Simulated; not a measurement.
# Os4Th2, r2SCAN: a self-consistent calculation at fixed positions

Program: an electronic-structure code (development build), plane waves with its own PAW datasets. The cell is strained, with displaced atoms. It was generated, and needn't be a real material.

## Input

Lengths are in Å, energies in eV and positions fractional. Keys for the starting density, mixing and convergence are left out.

```yaml
crystal:
  lattice:
    - [-0.002578, 3.94027, 3.912137]
    - [3.93397, -0.001859, 3.911418]
    - [3.934215, 3.939795, -0.002104]
  atoms:
    - { symbol: Os, position: [0.61781, 0.62527, 0.631948] }
    - { symbol: Os, position: [0.112495, 0.611052, 0.640592] }
    - { symbol: Os, position: [0.652648, 0.573347, 0.119333] }
    - { symbol: Os, position: [0.596399, 0.117527, 0.645596] }
    - { symbol: Th, position: [0.015367, 0.987335, 0.004181] }
    - { symbol: Th, position: [0.268444, 0.245887, 0.250536] }
kpoints:
  mp_grid: { grid: [4, 4, 4], shift: [0.0, 0.0, 0.0] }
magnetization:
  spin_polarized: false
scf:
  occupations: { method: fermi_dirac, width: 0.0162 }
  lower_state_search: "off"
hamiltonian:
  pseudopotentials: { kind: paw }
  xc: r2scan
basis:
  ecutwfc: 500
```

## Result

- Free energy: -72080.5833 eV per cell, -12013.4305 eV per atom (its zero depends on the PAW datasets)
- Energy extrapolated to zero smearing: -72080.5812 eV per cell
- Valence electrons: 88
- k-points at the start of the run: 36
- Spin: not polarised

Electrons near each atom are the smooth valence density's integral over a sphere (radii in Å: Os 1.40, Th 1.40). The spheres may overlap, only waves up to 11 Å⁻¹ are summed, and the values aren't ionic charges.

| Atom | Electrons |
|---|---|
| Os 1 | 14.86 |
| Os 2 | 14.87 |
| Os 3 | 14.90 |
| Os 4 | 14.87 |
| Th 5 | 8.63 |
| Th 6 | 8.62 |

Long-wave Fourier components of the smooth valence density, as its integral over the cell times exp(-iG·r), in electrons:

| h k l | d, Å | Re | Im |
|---|---|---|---|
| 1 0 0 | 4.539 | -10.8 | 9.78 |
| 0 0 1 | 4.538 | -7.67 | 12.8 |
| 0 1 0 | 4.538 | -12.9 | 7.38 |
| 1 1 1 | 4.535 | -6.48 | -13.7 |
| 1 0 1 | 3.941 | 2.40 | -0.12 |
| 0 1 1 | 3.935 | -3.74 | -0.58 |
| 1 1 0 | 3.913 | -2.21 | 0.13 |
| 1 -1 0 | 2.785 | 5.22 | -5.72 |
| 1 1 2 | 2.784 | 6.43 | -2.57 |
| 0 1 -1 | 2.777 | 6.50 | -1.59 |
| 2 1 1 | 2.776 | 5.87 | -0.35 |
| 1 0 -1 | 2.776 | 6.04 | 2.98 |
| 1 2 1 | 2.774 | 5.07 | 4.09 |
| 1 -1 1 | 2.375 | 8.21 | -14.2 |

This state isn't known to be the ground state.
